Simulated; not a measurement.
# Pd3YbV2Zn6, a composed functional: a self-consistent calculation at fixed positions

Program: an electronic-structure code (development build), plane waves with its own PAW datasets. The cell is a stack of two films. It was generated, and needn't be a real material.

## Input

Lengths are in Å, energies in eV and positions fractional. Keys for the starting density, mixing and convergence are left out.

```yaml
crystal:
  lattice:
    - [3.910042, -0.151991, 0.052067]
    - [0.151991, -3.940006, 0.058123]
    - [0.155225, -0.173278, 11.258466]
  atoms:
    - { symbol: Pd, position: [0.493979, 0.920777, 0.269767] }
    - { symbol: Pd, position: [0.500587, 0.443617, 0.088194] }
    - { symbol: Pd, position: [0.981656, 0.893497, 0.095482] }
    - { symbol: Yb, position: [0.970268, 0.443176, 0.268698] }
    - { symbol: V, position: [0.057811, 0.935976, 0.453561] }
    - { symbol: V, position: [0.016688, 0.937516, 0.758834] }
    - { symbol: Zn, position: [0.51351, 0.413863, 0.450187] }
    - { symbol: Zn, position: [0.533293, 0.42416, 0.766348] }
    - { symbol: Zn, position: [0.533314, 0.916574, 0.619787] }
    - { symbol: Zn, position: [0.566991, 0.95137, 0.921159] }
    - { symbol: Zn, position: [0.019166, 0.439413, 0.606429] }
    - { symbol: Zn, position: [0.023174, 0.423077, 0.917848] }
kpoints:
  mp_grid: { grid: [5, 5, 2], shift: [0.5, 0.0, 0.0] }
magnetization:
  spin_polarized: false
scf:
  occupations: { method: fermi_dirac }
  lower_state_search: "off"
hamiltonian:
  pseudopotentials: { kind: paw }
  xc:
    exchange: { pbe: { weight: 1.0, kappa: 0.974, mu: 0.1379 } }
    correlation: pbe
basis:
  ecutwfc: 420
```

## Result

- Free energy: -59889.9962 eV per cell, -4990.8330 eV per atom (its zero depends on the PAW datasets)
- Energy extrapolated to zero smearing: -59889.8080 eV per cell
- Valence electrons: 176
- k-points at the start of the run: 26
- Spin: not polarised

Electrons near each atom are the smooth valence density's integral over a sphere (radii in Å: Pd 1.40, Yb 1.40, V 1.40, Zn 1.40). The spheres may overlap, only waves up to 11 Å⁻¹ are summed, and the values aren't ionic charges.

| Atom | Electrons |
|---|---|
| Pd 1 | 17.51 |
| Pd 2 | 17.43 |
| Pd 3 | 17.47 |
| Yb 4 | 22.48 |
| V 5 | 12.15 |
| V 6 | 12.29 |
| Zn 7 | 11.54 |
| Zn 8 | 11.64 |
| Zn 9 | 11.66 |
| Zn 10 | 11.54 |
| Zn 11 | 11.64 |
| Zn 12 | 11.48 |

Long-wave Fourier components of the smooth valence density, as its integral over the cell times exp(-iG·r), in electrons:

| h k l | d, Å | Re | Im |
|---|---|---|---|
| 0 0 1 | 11.252 | 5.84 | -16.0 |
| 0 0 2 | 5.626 | -12.2 | -7.15 |
| 0 1 0 | 3.930 | -6.11 | 1.78 |
| 1 0 0 | 3.900 | 5.52 | 6.27 |
| 0 0 3 | 3.751 | 1.75 | 4.42 |
| 0 1 1 | 3.744 | 1.16 | 8.59 |
| 1 0 1 | 3.715 | -0.69 | 0.94 |
| 0 1 -1 | 3.678 | -3.23 | -5.24 |
| 1 0 -1 | 3.657 | -1.31 | 9.59 |
| 0 1 2 | 3.266 | 9.93 | -0.07 |
| 1 0 2 | 3.244 | -3.93 | -3.94 |
| 0 1 -2 | 3.179 | -4.01 | -0.51 |
| 1 0 -2 | 3.168 | -5.10 | -3.68 |
| 1 1 0 | 2.881 | -5.46 | -0.24 |

This state isn't known to be the ground state.
